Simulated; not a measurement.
# LaKFe2O5, a composed functional: a self-consistent calculation at fixed positions

Program: an electronic-structure code (development build), plane waves with its own PAW datasets. The cell is a known structure type with other elements put in, at an estimated volume. It was generated, and needn't be a real material.

## Input

Lengths are in Å, energies in eV and positions fractional. Keys for the starting density, mixing and convergence are left out.

```yaml
crystal:
  lattice:
    - [4.03006404, 0.0, 0.0]
    - [0.0, 4.01847908, 0.0]
    - [0.0, 0.0, 7.76528275]
  atoms:
    - { symbol: La, position: [0.0, 0.0, 0.5] }
    - { symbol: K, position: [0.0, 0.0, 0.0] }
    - { symbol: Fe, position: [0.5, 0.5, 0.25897] }
    - { symbol: Fe, position: [0.5, 0.5, 0.74103] }
    - { symbol: O, position: [0.5, 0.5, 0.0] }
    - { symbol: O, position: [0.5, 0.0, 0.30515] }
    - { symbol: O, position: [0.5, 0.0, 0.69485] }
    - { symbol: O, position: [0.0, 0.5, 0.30424] }
    - { symbol: O, position: [0.0, 0.5, 0.69576] }
kpoints:
  mp_grid: { grid: [5, 5, 3], shift: [0.5, 0.0, 0.0] }
magnetization:
  spin_polarized: false
scf:
  occupations: { method: fermi_dirac }
  lower_state_search: "off"
hamiltonian:
  pseudopotentials: { kind: paw }
  xc:
    exchange: { pbe: { weight: 1.0, kappa: 0.761, mu: 0.1741 } }
    correlation: pbe
basis:
  ecutwfc: 420
```

## Result

- Free energy: -19476.6633 eV per cell, -2164.0737 eV per atom (its zero depends on the PAW datasets)
- Energy extrapolated to zero smearing: -19476.4579 eV per cell
- Valence electrons: 82
- k-points at the start of the run: 18
- Spin: not polarised

Electrons near each atom are the smooth valence density's integral over a sphere (radii in Å: La 1.40, K 1.40, Fe 1.40, O 0.95). The spheres may overlap, only waves up to 11 Å⁻¹ are summed, and the values aren't ionic charges.

| Atom | Electrons |
|---|---|
| La 1 | 8.24 |
| K 2 | 7.84 |
| Fe 3 | 15.73 |
| Fe 4 | 15.73 |
| O 5 | 5.49 |
| O 6 | 5.59 |
| O 7 | 5.59 |
| O 8 | 5.59 |
| O 9 | 5.59 |

Long-wave Fourier components of the smooth valence density, as its integral over the cell times exp(-iG·r), in electrons:

| h k l | d, Å | Re | Im |
|---|---|---|---|
| 0 0 1 | 7.765 | -4.80 | 0.00 |
| 1 0 0 | 4.030 | -18.6 | 0.00 |
| 0 1 0 | 4.019 | -18.6 | 0.00 |
| 0 0 2 | 3.883 | -24.0 | 0.00 |
| 1 0 1 | 3.577 | -2.94 | 0.00 |
| 1 0 -1 | 3.577 | -2.94 | 0.00 |
| 0 1 1 | 3.569 | -3.03 | 0.00 |
| 0 1 -1 | 3.569 | -3.03 | 0.00 |
| 1 1 0 | 2.846 | 17.4 | 0.00 |
| 1 -1 0 | 2.846 | 17.4 | 0.00 |
| 1 0 2 | 2.796 | 25.5 | 0.00 |
| 1 0 -2 | 2.796 | 25.5 | 0.00 |
| 0 1 2 | 2.792 | 25.6 | 0.00 |
| 0 1 -2 | 2.792 | 25.6 | 0.00 |

This state isn't known to be the ground state.
